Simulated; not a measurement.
# Ni2Ga7Ca2, PBE with spin-orbit coupling: a self-consistent calculation at fixed positions

Program: an electronic-structure code (development build), plane waves with its own PAW datasets. The cell is a crystal's, with a point defect. It was generated, and needn't be a real material.

## Input

Lengths are in Å, energies in eV and positions fractional. Keys for the starting density, mixing and convergence are left out.

```yaml
crystal:
  lattice:
    - [4.140696, -0.049244, -0.064641]
    - [2.162933, -7.716023, 0.051392]
    - [0.107134, 0.073793, -6.835881]
  atoms:
    - { symbol: Ni, position: [0.751467, 0.432672, 0.765019] }
    - { symbol: Ni, position: [0.278626, 0.52672, 0.25139] }
    - { symbol: Ga, position: [0.962185, 0.137848, 0.758414] }
    - { symbol: Ga, position: [0.455283, 0.99955, 0.004031] }
    - { symbol: Ga, position: [0.485858, 0.013651, 0.499892] }
    - { symbol: Ca, position: [0.11768, 0.759596, 0.745926] }
    - { symbol: Ca, position: [0.882031, 0.222338, 0.249704] }
    - { symbol: Ga, position: [0.338028, 0.367854, 0.955148] }
    - { symbol: Ga, position: [0.68712, 0.626773, 0.463851] }
    - { symbol: Ga, position: [0.670084, 0.616219, 0.067974] }
    - { symbol: Ga, position: [0.325779, 0.37136, 0.550987] }
kpoints:
  mp_grid: { grid: [5, 3, 3], shift: [0.5, 0.5, 0.0] }
magnetization:
  noncollinear: true
  spin_orbit: true
scf:
  occupations: { method: fermi_dirac }
hamiltonian:
  pseudopotentials: { kind: paw_fr }
  xc: pbe
basis:
  ecutwfc: 420
```

## Result

- Free energy: -41799.0010 eV per cell, -3799.9092 eV per atom (its zero depends on the PAW datasets)
- Energy extrapolated to zero smearing: -41798.9109 eV per cell
- Valence electrons: 147
- k-points at the start of the run: 23
- Spin: spinor wavefunctions, with every site's spin moment under 0.01 μB

Electrons near each atom are the smooth valence density's integral over a sphere (radii in Å: Ni 1.38, Ga 1.40, Ca 1.40). The spheres may overlap, only waves up to 11 Å⁻¹ are summed, and the values aren't ionic charges.

| Atom | Electrons |
|---|---|
| Ni 1 | 17.90 |
| Ni 2 | 17.75 |
| Ga 3 | 12.10 |
| Ga 4 | 11.82 |
| Ga 5 | 11.81 |
| Ca 6 | 8.49 |
| Ca 7 | 8.49 |
| Ga 8 | 12.17 |
| Ga 9 | 12.00 |
| Ga 10 | 12.07 |
| Ga 11 | 12.11 |

Long-wave Fourier components of the smooth valence density, as its integral over the cell times exp(-iG·r), in electrons:

| h k l | d, Å | Re | Im |
|---|---|---|---|
| 0 1 0 | 7.688 | -32.6 | -15.3 |
| 0 0 1 | 6.832 | 1.24 | 11.0 |
| 0 1 -1 | 5.164 | -12.9 | -9.69 |
| 0 1 1 | 5.052 | 11.5 | 6.44 |
| 1 1 0 | 4.021 | -2.82 | -7.94 |
| 1 0 0 | 3.972 | -21.9 | -0.49 |
| 0 2 0 | 3.844 | 29.3 | -6.83 |
| 1 1 1 | 3.504 | 16.4 | 4.46 |
| 1 0 1 | 3.489 | -12.7 | 11.7 |
| 1 1 -1 | 3.428 | -9.60 | -12.7 |
| 0 0 2 | 3.416 | -0.33 | -0.52 |
| 0 2 -1 | 3.383 | 22.3 | 9.89 |
| 1 0 -1 | 3.381 | 11.6 | -13.2 |
| 0 2 1 | 3.319 | -18.6 | -3.87 |

This state isn't known to be the ground state.
